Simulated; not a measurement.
# LaKNb2Sr7, a composed functional: a self-consistent calculation at fixed positions

Program: an electronic-structure code (development build), plane waves with its own PAW datasets. The cell is disordered. It was generated, and needn't be a real material.

## Input

Lengths are in Å, energies in eV and positions fractional. Keys for the starting density, mixing and convergence are left out.

```yaml
crystal:
  lattice:
    - [7.08949, 1.136059, -0.128914]
    - [-0.455741, 7.350047, -0.004563]
    - [0.218466, 1.172109, 6.836667]
  atoms:
    - { symbol: La, position: [0.119052, 0.641548, 0.051507] }
    - { symbol: K, position: [0.277383, 0.258583, 0.338581] }
    - { symbol: Nb, position: [0.675738, 0.179102, 0.122468] }
    - { symbol: Nb, position: [0.738048, 0.523077, 0.25192] }
    - { symbol: Sr, position: [0.856151, 0.159841, 0.526831] }
    - { symbol: Sr, position: [0.576474, 0.455407, 0.74359] }
    - { symbol: Sr, position: [0.978091, 0.724479, 0.493798] }
    - { symbol: Sr, position: [0.315194, 0.896217, 0.682461] }
    - { symbol: Sr, position: [0.161346, 0.294877, 0.799342] }
    - { symbol: Sr, position: [0.437425, 0.849736, 0.238255] }
    - { symbol: Sr, position: [0.723496, 0.832702, 0.865796] }
kpoints:
  mp_grid: { grid: [3, 3, 3], shift: [0.0, 0.5, 0.0] }
magnetization:
  spin_polarized: false
scf:
  occupations: { method: fermi_dirac }
  lower_state_search: "off"
hamiltonian:
  pseudopotentials: { kind: paw }
  xc: { exchange: r2scan, correlation: pbesol }
basis:
  ecutwfc: 500
```

## Result

- Free energy: -41880.9348 eV per cell, -3807.3577 eV per atom (its zero depends on the PAW datasets)
- Energy extrapolated to zero smearing: -41880.7324 eV per cell
- Valence electrons: 116
- k-points at the start of the run: 14
- Spin: not polarised

Electrons near each atom are the smooth valence density's integral over a sphere (radii in Å: La 1.40, K 1.40, Nb 1.40, Sr 1.40). The spheres may overlap, only waves up to 11 Å⁻¹ are summed, and the values aren't ionic charges.

| Atom | Electrons |
|---|---|
| La 1 | 8.38 |
| K 2 | 7.97 |
| Nb 3 | 11.13 |
| Nb 4 | 11.23 |
| Sr 5 | 8.20 |
| Sr 6 | 8.13 |
| Sr 7 | 8.19 |
| Sr 8 | 8.22 |
| Sr 9 | 8.11 |
| Sr 10 | 8.21 |
| Sr 11 | 8.23 |

Long-wave Fourier components of the smooth valence density, as its integral over the cell times exp(-iG·r), in electrons:

| h k l | d, Å | Re | Im |
|---|---|---|---|
| 0 1 0 | 7.231 | -4.02 | 0.53 |
| 1 0 0 | 7.145 | -2.76 | 9.87 |
| 0 0 1 | 6.841 | 0.79 | -5.99 |
| 0 1 1 | 5.431 | -5.78 | 6.85 |
| 1 1 0 | 5.332 | -2.21 | -1.88 |
| 1 0 1 | 5.003 | 0.85 | 7.97 |
| 1 0 -1 | 4.882 | -16.1 | -0.10 |
| 1 -1 0 | 4.865 | -7.57 | -7.14 |
| 0 1 -1 | 4.609 | -1.15 | -2.33 |
| 1 1 1 | 4.520 | -3.63 | 10.6 |
| 1 -1 -1 | 4.151 | 1.02 | -7.35 |
| 1 1 -1 | 3.949 | -3.22 | 5.59 |
| 1 -1 1 | 3.801 | -14.1 | 17.1 |
| 0 2 0 | 3.616 | -14.6 | 1.42 |

This state isn't known to be the ground state.
